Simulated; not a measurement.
# OsC3H9, r2SCAN: a self-consistent calculation at fixed positions

Program: an electronic-structure code (development build), plane waves with its own PAW datasets. The system is an isolated atom, molecule or cluster in a periodic box.

## Input

Lengths are in Å, energies in eV and positions fractional. Keys for the starting density, mixing and convergence are left out.

```yaml
crystal:
  lattice:
    - [12.913872, 0.0, 0.0]
    - [0.0, 12.039314, 0.0]
    - [0.0, 0.0, 12.093806]
  atoms:
    - { symbol: Os, position: [0.507746863, 0.552103452, 0.534560754], spin: 2 }
    - { symbol: C, position: [0.601231522, 0.581549546, 0.405744751] }
    - { symbol: H, position: [0.598679533, 0.51305586, 0.341630683] }
    - { symbol: H, position: [0.579292762, 0.656823035, 0.356873319] }
    - { symbol: H, position: [0.68006378, 0.597842791, 0.422989181] }
    - { symbol: C, position: [0.563387224, 0.409002714, 0.588819118] }
    - { symbol: H, position: [0.557854895, 0.343176965, 0.526883303] }
    - { symbol: H, position: [0.630568339, 0.414563563, 0.612859422] }
    - { symbol: H, position: [0.51049378, 0.381910224, 0.658369317] }
    - { symbol: C, position: [0.368346466, 0.510559258, 0.475465296] }
    - { symbol: H, position: [0.36700769, 0.452591298, 0.411611641] }
    - { symbol: H, position: [0.31993622, 0.488013252, 0.544319359] }
    - { symbol: H, position: [0.340917661, 0.602153154, 0.432171103] }
kpoints:
  mp_grid: { grid: [1, 1, 1], shift: [0.0, 0.0, 0.0] }
magnetization:
  spin_polarized: true
scf:
  occupations: { method: fermi_dirac }
hamiltonian:
  pseudopotentials: { kind: paw }
  xc: r2scan
basis:
  ecutwfc: 500
```

## Result

- Free energy: -12291.6442 eV per cell, -945.5111 eV per atom (its zero depends on the PAW datasets)
- Energy extrapolated to zero smearing: -12291.6418 eV per cell
- Valence electrons: 37
- k-points at the start of the run: 1
- Spin: collinear
- Total spin moment of the cell: about 1.0 μB

Electrons near each atom are the smooth valence density's integral over a sphere (radii in Å: Os 1.40, C 1.06, H 0.66). The spheres may overlap, only waves up to 11 Å⁻¹ are summed, and the values aren't ionic charges. The spin moments are the program's own, from other spheres that don't overlap.

| Atom | Electrons | Spin moment, μB |
|---|---|---|
| Os 1 | 15.12 | 0.48 |
| C 2 | 4.48 | -0.01 |
| H 3 | 0.83 | 0.00 |
| H 4 | 0.85 | 0.00 |
| H 5 | 0.92 | 0.00 |
| C 6 | 4.69 | 0.00 |
| H 7 | 0.87 | 0.01 |
| H 8 | 1.13 | 0.00 |
| H 9 | 0.83 | 0.00 |
| C 10 | 4.41 | -0.01 |
| H 11 | 0.94 | 0.00 |
| H 12 | 0.89 | 0.00 |
| H 13 | 0.70 | 0.00 |

Long-wave Fourier components of the smooth valence density, as its integral over the cell times exp(-iG·r), in electrons:

| h k l | d, Å | Re | Im |
|---|---|---|---|
| 1 0 0 | 12.914 | -31.0 | 2.35 |
| 0 0 1 | 12.094 | -32.2 | 1.51 |
| 0 1 0 | 12.039 | -32.1 | 4.71 |
| 1 0 1 | 8.827 | 27.1 | -3.55 |
| 1 0 -1 | 8.827 | 27.0 | 1.23 |
| 1 1 0 | 8.806 | 26.5 | -5.18 |
| 1 -1 0 | 8.806 | 27.3 | 2.63 |
| 0 1 1 | 8.532 | 31.4 | -5.75 |
| 0 1 -1 | 8.532 | 25.0 | -3.06 |
| 1 1 1 | 7.119 | -25.9 | 7.85 |
| 1 1 -1 | 7.119 | -21.1 | 0.29 |
| 1 -1 1 | 7.119 | -21.5 | -2.98 |
| 1 -1 -1 | 7.119 | -26.3 | -3.78 |
| 2 0 0 | 6.457 | 17.9 | -5.41 |

This state isn't known to be the ground state.
